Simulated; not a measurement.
# W2Li2O8Ni, a composed functional: a self-consistent calculation at fixed positions

Program: an electronic-structure code (development build), plane waves with its own PAW datasets. The cell is disordered. It was generated, and needn't be a real material.

## Input

Lengths are in Å, energies in eV and positions fractional. Keys for the starting density, mixing and convergence are left out.

```yaml
crystal:
  lattice:
    - [5.843363, 0.399412, -0.34243]
    - [-0.537418, 4.95536, 0.054058]
    - [0.153451, 0.013083, 4.770083]
  atoms:
    - { symbol: W, position: [0.629228, 0.328383, 0.168973] }
    - { symbol: W, position: [0.246653, 0.627452, 0.909321] }
    - { symbol: Li, position: [0.652783, 0.670228, 0.620517] }
    - { symbol: Li, position: [0.166923, 0.998191, 0.323177] }
    - { symbol: O, position: [0.581936, 0.897336, 0.981032] }
    - { symbol: O, position: [0.870671, 0.142388, 0.517535] }
    - { symbol: O, position: [0.41963, 0.989069, 0.656175] }
    - { symbol: O, position: [0.94877, 0.900435, 0.75778] }
    - { symbol: O, position: [0.355602, 0.316463, 0.538128] }
    - { symbol: O, position: [0.629025, 0.243133, 0.681858] }
    - { symbol: O, position: [0.035978, 0.213839, 0.880396] }
    - { symbol: O, position: [0.867301, 0.704927, 0.044211] }
    - { symbol: Ni, position: [0.036754, 0.511356, 0.404691] }
kpoints:
  mp_grid: { grid: [3, 4, 4], shift: [0.0, 0.5, 0.5] }
magnetization:
  spin_polarized: false
scf:
  occupations: { method: gaussian, width: 0.0315 }
  lower_state_search: "off"
hamiltonian:
  pseudopotentials: { kind: paw }
  xc: { exchange: { rpbe: 0.3, pbe: 0.7 }, correlation: pbe }
basis:
  ecutwfc: 420
```

## Result

- Free energy: -31543.9109 eV per cell, -2426.4547 eV per atom (its zero depends on the PAW datasets)
- Energy extrapolated to zero smearing: -31543.9091 eV per cell
- Valence electrons: 100
- k-points at the start of the run: 24
- Spin: not polarised

Electrons near each atom are the smooth valence density's integral over a sphere (radii in Å: W 1.40, Li 1.40, O 0.95, Ni 1.38). The spheres may overlap, only waves up to 11 Å⁻¹ are summed, and the values aren't ionic charges.

| Atom | Electrons |
|---|---|
| W 1 | 11.90 |
| W 2 | 11.97 |
| Li 3 | 3.14 |
| Li 4 | 2.94 |
| O 5 | 5.45 |
| O 6 | 5.50 |
| O 7 | 5.48 |
| O 8 | 5.47 |
| O 9 | 5.49 |
| O 10 | 5.48 |
| O 11 | 5.43 |
| O 12 | 5.47 |
| Ni 13 | 17.50 |

Long-wave Fourier components of the smooth valence density, as its integral over the cell times exp(-iG·r), in electrons:

| h k l | d, Å | Re | Im |
|---|---|---|---|
| 1 0 0 | 5.860 | 9.57 | 1.14 |
| 0 1 0 | 4.980 | -12.3 | -6.18 |
| 0 0 1 | 4.771 | -2.89 | 6.04 |
| 1 -1 0 | 3.872 | -17.7 | 0.22 |
| 1 0 -1 | 3.747 | -13.4 | 8.21 |
| 1 1 0 | 3.722 | -3.84 | 14.6 |
| 1 0 1 | 3.654 | -3.55 | -1.70 |
| 0 1 1 | 3.461 | 1.02 | 27.9 |
| 0 1 -1 | 3.430 | 7.99 | -2.61 |
| 1 -1 -1 | 3.043 | 14.0 | -4.60 |
| 1 -1 1 | 2.972 | -1.69 | 8.15 |
| 1 1 -1 | 2.948 | 9.56 | -6.45 |
| 2 0 0 | 2.930 | 12.8 | -7.49 |
| 1 1 1 | 2.921 | 8.28 | 3.85 |

This state isn't known to be the ground state.
